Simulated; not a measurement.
# S4Cr3, BLYP: a self-consistent calculation at fixed positions

Program: an electronic-structure code (development build), plane waves with its own PAW datasets. The cell is a known structure type with other elements put in, at an estimated volume. It was generated, and needn't be a real material.

## Input

Lengths are in Å, energies in eV and positions fractional. Keys for the starting density, mixing and convergence are left out.

```yaml
crystal:
  lattice:
    - [0.0, 3.480156, 0.0]
    - [2.873042, -1.740078, 5.655253]
    - [6.075852, 0.0, 0.0]
  atoms:
    - { symbol: S, position: [0.866, 0.732, 0.47] }
    - { symbol: S, position: [0.134, 0.268, 0.53] }
    - { symbol: Cr, position: [0.24, 0.48, 0.782] }
    - { symbol: Cr, position: [0.76, 0.52, 0.218] }
    - { symbol: S, position: [0.379, 0.758, 0.95] }
    - { symbol: S, position: [0.621, 0.242, 0.05] }
    - { symbol: Cr, position: [0.5, 0.0, 0.5] }
kpoints:
  mp_grid: { grid: [5, 3, 4], shift: [0.0, 0.5, 0.5] }
magnetization:
  spin_polarized: false
scf:
  occupations: { method: fermi_dirac }
  lower_state_search: "off"
hamiltonian:
  pseudopotentials: { kind: paw }
  xc: blyp
basis:
  ecutwfc: 420
```

## Result

- Free energy: -13783.1584 eV per cell, -1969.0226 eV per atom (its zero depends on the PAW datasets)
- Energy extrapolated to zero smearing: -13782.9490 eV per cell
- Valence electrons: 66
- k-points at the start of the run: 30
- Spin: not polarised

Electrons near each atom are the smooth valence density's integral over a sphere (radii in Å: S 1.32, Cr 1.40). The spheres may overlap, only waves up to 11 Å⁻¹ are summed, and the values aren't ionic charges.

| Atom | Electrons |
|---|---|
| S 1 | 5.41 |
| S 2 | 5.41 |
| Cr 3 | 13.38 |
| Cr 4 | 13.38 |
| S 5 | 5.41 |
| S 6 | 5.41 |
| Cr 7 | 13.29 |

Long-wave Fourier components of the smooth valence density, as its integral over the cell times exp(-iG·r), in electrons:

| h k l | d, Å | Re | Im |
|---|---|---|---|
| 0 1 0 | 5.655 | -12.6 | 0.00 |
| 0 0 1 | 5.417 | -7.49 | 0.00 |
| 0 1 1 | 5.287 | -13.5 | 0.00 |
| 1 0 0 | 3.326 | -9.04 | 0.00 |
| 1 -1 0 | 3.326 | -9.04 | 0.00 |
| 0 1 -1 | 3.246 | -14.5 | 0.00 |
| 0 2 1 | 3.162 | -10.9 | 0.00 |
| 0 1 2 | 3.037 | 22.1 | 0.00 |
| 1 0 1 | 3.019 | 22.8 | 0.00 |
| 1 -1 -1 | 3.019 | 22.8 | 0.00 |
| 0 2 0 | 2.828 | 17.1 | 0.00 |
| 0 0 2 | 2.708 | 0.18 | 0.00 |
| 1 0 -1 | 2.680 | -15.1 | 0.00 |
| 1 -1 1 | 2.680 | -15.1 | 0.00 |

This state isn't known to be the ground state.
